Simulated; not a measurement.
# KF3Co, r2SCANh: a self-consistent calculation at fixed positions

Program: an electronic-structure code (development build), plane waves with its own PAW datasets. The cell matches entry 2310428 of the Crystallography Open Database, at 1.022 times its volume per atom.

## Input

Lengths are in Å, energies in eV and positions fractional. Keys for the starting density, mixing and convergence are left out.

```yaml
crystal:
  lattice:
    - [4.100903, 0.0, 0.0]
    - [0.0, 4.100903, 0.0]
    - [0.0, 0.0, 4.100903]
  atoms:
    - { symbol: K, position: [0.0, 0.0, 0.0] }
    - { symbol: F, position: [0.0, 0.5, 0.5] }
    - { symbol: F, position: [0.5, 0.0, 0.5] }
    - { symbol: F, position: [0.5, 0.5, 0.0] }
    - { symbol: Co, position: [0.5, 0.5, 0.5], spin: 3.0 }
kpoints:
  mp_grid: { grid: [3, 3, 3], shift: [0, 0, 0] }
magnetization:
  spin_polarized: true
scf:
  occupations: { method: fermi_dirac, width: 0.0165 }
hamiltonian:
  pseudopotentials: { kind: paw }
  xc: r2scanh
basis:
  ecutwfc: 500
```

## Result

The hybrid ran on the mesh above. Its free energy and density were then corrected to a 5×5×5 mesh, by adding the change that an r2SCAN run showed between the two meshes.

- Free energy: -9106.6161 eV per cell, -1821.3232 eV per atom (its zero depends on the PAW datasets)
- Valence electrons: 47
- Spin: collinear
- Total spin moment of the cell: about 3.0 μB

Electrons near each atom are the smooth valence density's integral over a sphere (radii in Å: K 1.40, F 0.96, Co 1.39). The spheres may overlap, only waves up to 11 Å⁻¹ are summed, and the values aren't ionic charges. The spin moments are the program's own, from other spheres that don't overlap.

| Atom | Electrons | Spin moment, μB |
|---|---|---|
| K 1 | 7.80 | 0.00 |
| F 2 | 6.76 | 0.06 |
| F 3 | 6.76 | 0.06 |
| F 4 | 6.76 | 0.06 |
| Co 5 | 16.33 | 2.67 |

Long-wave Fourier components of the smooth valence density, as its integral over the cell times exp(-iG·r), in electrons:

| h k l | d, Å | Re | Im |
|---|---|---|---|
| 0 0 1 | 4.101 | -13.9 | 0.00 |
| 0 1 0 | 4.101 | -13.9 | 0.00 |
| 1 0 0 | 4.101 | -13.9 | 0.00 |
| 0 1 1 | 2.900 | 11.7 | 0.00 |
| 0 1 -1 | 2.900 | 11.6 | 0.00 |
| 1 0 1 | 2.900 | 11.6 | 0.00 |
| 1 0 -1 | 2.900 | 11.7 | 0.00 |
| 1 1 0 | 2.900 | 11.6 | 0.00 |
| 1 -1 0 | 2.900 | 11.7 | 0.00 |
| 1 1 1 | 2.368 | 7.14 | 0.00 |
| 1 1 -1 | 2.368 | 7.14 | 0.00 |
| 1 -1 1 | 2.368 | 7.14 | 0.00 |
| 1 -1 -1 | 2.368 | 7.11 | 0.00 |
| 0 0 2 | 2.050 | 25.3 | 0.00 |

This state isn't known to be the ground state. A hybrid can settle in a wrong state on a partly filled d or f shell, so these values are doubtful.
